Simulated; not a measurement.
# S4Sr2F2Bi2, PBE: a self-consistent calculation at fixed positions

Program: an electronic-structure code (development build), plane waves with its own PAW datasets. The cell is a crystal's, with a point defect. It was generated, and needn't be a real material.

## Input

Lengths are in Å, energies in eV and positions fractional. Keys for the starting density, mixing and convergence are left out.

```yaml
crystal:
  lattice:
    - [4.127006, 0.056826, -0.164968]
    - [0.056826, 4.004308, 0.14572]
    - [-0.558682, 0.493496, 13.793205]
  atoms:
    - { symbol: S, position: [0.247831, 0.242592, 0.10135] }
    - { symbol: Sr, position: [0.764067, 0.760077, 0.895231] }
    - { symbol: F, position: [0.752799, 0.252846, 0.998546] }
    - { symbol: F, position: [0.276559, 0.763558, 0.005502] }
    - { symbol: Bi, position: [0.262052, 0.257747, 0.631634] }
    - { symbol: Bi, position: [0.782339, 0.762776, 0.368276] }
    - { symbol: Sr, position: [0.243044, 0.260622, 0.377934] }
    - { symbol: S, position: [0.73999, 0.76502, 0.617293] }
    - { symbol: S, position: [0.271634, 0.240229, 0.803681] }
    - { symbol: S, position: [0.75566, 0.72703, 0.18984] }
kpoints:
  mp_grid: { grid: [5, 5, 2], shift: [0.5, 0.0, 0.0] }
magnetization:
  spin_polarized: false
scf:
  occupations: { method: fermi_dirac }
  lower_state_search: "off"
hamiltonian:
  pseudopotentials: { kind: paw }
  xc: pbe
basis:
  ecutwfc: 420
```

## Result

- Free energy: -37107.3521 eV per cell, -3710.7352 eV per atom (its zero depends on the PAW datasets)
- Energy extrapolated to zero smearing: -37107.2885 eV per cell
- Valence electrons: 88
- k-points at the start of the run: 26
- Spin: not polarised

Electrons near each atom are the smooth valence density's integral over a sphere (radii in Å: S 1.32, Sr 1.40, F 0.96, Bi 1.40). The spheres may overlap, only waves up to 11 Å⁻¹ are summed, and the values aren't ionic charges.

| Atom | Electrons |
|---|---|
| S 1 | 4.67 |
| Sr 2 | 8.03 |
| F 3 | 6.65 |
| F 4 | 6.62 |
| Bi 5 | 12.78 |
| Bi 6 | 13.23 |
| Sr 7 | 8.33 |
| S 8 | 5.23 |
| S 9 | 5.39 |
| S 10 | 5.00 |

Long-wave Fourier components of the smooth valence density, as the integral over the cell of the density times exp(-iG·r), in electrons:

| h k l | d, Å | Re | Im |
|---|---|---|---|
| 0 0 1 | 13.732 | -0.55 | -0.47 |
| 0 0 2 | 6.866 | 7.88 | 5.84 |
| 0 0 3 | 4.577 | 25.7 | -0.50 |
| 1 0 0 | 4.115 | 0.61 | 0.26 |
| 1 0 -1 | 4.034 | -10.3 | 6.44 |
| 0 1 0 | 3.995 | 0.96 | 0.18 |
| 0 1 1 | 3.914 | 9.87 | 3.76 |
| 1 0 1 | 3.856 | 7.09 | 1.00 |
| 0 1 -1 | 3.762 | -8.49 | 2.92 |
| 1 0 -2 | 3.665 | 13.6 | -2.21 |
| 0 1 2 | 3.569 | -12.5 | 1.98 |
| 0 0 4 | 3.433 | -21.0 | 0.09 |
| 1 0 2 | 3.409 | -14.1 | 4.02 |
| 0 1 -2 | 3.347 | 13.2 | -0.24 |

This state isn't known to be the ground state.
